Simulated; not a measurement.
# SeK2Cl6, PBE: a self-consistent calculation at fixed positions

Program: an electronic-structure code (development build), plane waves with its own PAW datasets. The cell is a slab in vacuum. It was generated, and needn't be a real material.

## Input

Lengths are in Å, energies in eV and positions fractional. Keys for the starting density, mixing and convergence are left out.

```yaml
crystal:
  lattice:
    - [7.028301, 0.0, 0.0]
    - [3.503345, 6.147117, 0.0]
    - [0.0, 0.0, 20.11643256]
  atoms:
    - { symbol: Se, position: [0.183006, 0.166514, 0.50404495] }
    - { symbol: K, position: [0.520001, 0.493547, 0.57745987] }
    - { symbol: K, position: [0.834548, 0.826739, 0.42382373] }
    - { symbol: Cl, position: [0.343918, 0.321116, 0.42254013] }
    - { symbol: Cl, position: [0.03023, 0.439331, 0.55971693] }
    - { symbol: Cl, position: [0.999218, 0.020304, 0.56029221] }
    - { symbol: Cl, position: [0.310701, 0.875874, 0.42611227] }
    - { symbol: Cl, position: [0.51624, 0.993899, 0.57023829] }
    - { symbol: Cl, position: [0.866421, 0.301506, 0.4284862] }
kpoints:
  mp_grid: { grid: [3, 3, 1], shift: [0.0, 0.5, 0.0] }
magnetization:
  spin_polarized: false
scf:
  occupations: { method: fermi_dirac }
  lower_state_search: "off"
hamiltonian:
  pseudopotentials: { kind: paw }
  xc: pbe
efield:
  axis: 3
  dipole_correction: true
  amplitude: 0.099
basis:
  ecutwfc: 420
```

## Result

- Free energy: -15029.8635 eV per cell, -1669.9848 eV per atom (its zero depends on the PAW datasets)
- Energy extrapolated to zero smearing: -15029.8635 eV per cell
- Valence electrons: 76
- k-points at the start of the run: 5
- Spin: not polarised

Electrons near each atom are the smooth valence density's integral over a sphere (radii in Å: Se 1.40, K 1.40, Cl 1.28). The spheres may overlap, only waves up to 11 Å⁻¹ are summed, and the values aren't ionic charges.

| Atom | Electrons |
|---|---|
| Se 1 | 15.25 |
| K 2 | 7.77 |
| K 3 | 7.77 |
| Cl 4 | 6.15 |
| Cl 5 | 6.43 |
| Cl 6 | 6.22 |
| Cl 7 | 6.23 |
| Cl 8 | 6.18 |
| Cl 9 | 6.16 |

Long-wave Fourier components of the smooth valence density, as its integral over the cell times exp(-iG·r), in electrons:

| h k l | d, Å | Re | Im |
|---|---|---|---|
| 0 0 1 | 20.116 | -69.0 | -0.95 |
| 0 0 2 | 10.058 | 50.4 | 1.11 |
| 0 0 3 | 6.705 | -26.1 | -0.15 |
| 0 1 0 | 6.147 | 9.43 | -15.6 |
| 1 0 0 | 6.106 | 6.40 | -12.2 |
| 1 1 0 | 6.097 | -8.44 | -12.9 |
| 0 1 1 | 5.879 | -7.87 | 13.3 |
| 0 1 -1 | 5.879 | -10.4 | 17.0 |
| 1 0 1 | 5.843 | -6.70 | 9.85 |
| 1 0 -1 | 5.843 | -6.69 | 14.4 |
| 1 1 1 | 5.835 | 9.93 | 14.3 |
| 1 1 -1 | 5.835 | 6.77 | 11.2 |
| 0 1 2 | 5.245 | 6.00 | -10.8 |
| 0 1 -2 | 5.245 | 10.8 | -17.0 |

This state isn't known to be the ground state.
